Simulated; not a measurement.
# F, PBE: a self-consistent calculation at fixed positions

Program: an electronic-structure code (development build), plane waves with its own PAW datasets. The system is an isolated atom, molecule or cluster in a periodic box.

## Input

Lengths are in Å, energies in eV and positions fractional. Keys for the starting density, mixing and convergence are left out.

```yaml
crystal:
  lattice:
    - [7.610324, 0.0, 0.0]
    - [0.0, 5.986478, 0.0]
    - [0.0, 0.0, 6.954947]
  atoms:
    - { symbol: F, position: [0.116655, 0.389125, 0.829292] }
kpoints:
  mp_grid: { grid: [1, 1, 1], shift: [0.0, 0.0, 0.0] }
magnetization:
  spin_polarized: false
scf:
  occupations: { method: fermi_dirac }
  lower_state_search: "off"
hamiltonian:
  pseudopotentials: { kind: paw }
  xc: pbe
basis:
  ecutwfc: 420
```

## Result

- Free energy: -804.0275 eV per cell, -804.0275 eV per atom (its zero depends on the PAW datasets)
- Energy extrapolated to zero smearing: -803.8923 eV per cell
- Valence electrons: 7
- k-points at the start of the run: 1
- Spin: not polarised

Electrons near each atom are the smooth valence density's integral over a sphere (radii in Å: F 0.96). The spheres may overlap, only waves up to 11 Å⁻¹ are summed, and the values aren't ionic charges.

| Atom | Electrons |
|---|---|
| F 1 | 6.24 |

Long-wave Fourier components of the smooth valence density, as its integral over the cell times exp(-iG·r), in electrons:

| h k l | d, Å | Re | Im |
|---|---|---|---|
| 1 0 0 | 7.610 | 4.96 | -4.47 |
| 0 0 1 | 6.955 | 3.16 | 5.81 |
| 0 1 0 | 5.987 | -4.97 | -4.16 |
| 1 0 1 | 5.134 | 5.95 | 2.10 |
| 1 0 -1 | 5.134 | -1.47 | -6.14 |
| 1 1 0 | 4.705 | -6.19 | 0.23 |
| 1 -1 0 | 4.705 | -0.87 | 6.13 |
| 0 1 1 | 4.537 | 1.21 | -6.02 |
| 0 1 -1 | 4.537 | -5.71 | 2.25 |
| 1 1 1 | 3.897 | -2.99 | -5.05 |
| 1 1 -1 | 3.897 | -2.62 | 5.25 |
| 1 -1 1 | 3.897 | -5.50 | 2.05 |
| 1 -1 -1 | 3.897 | 4.71 | 3.50 |
| 2 0 0 | 3.805 | 0.61 | -5.79 |

This state isn't known to be the ground state.
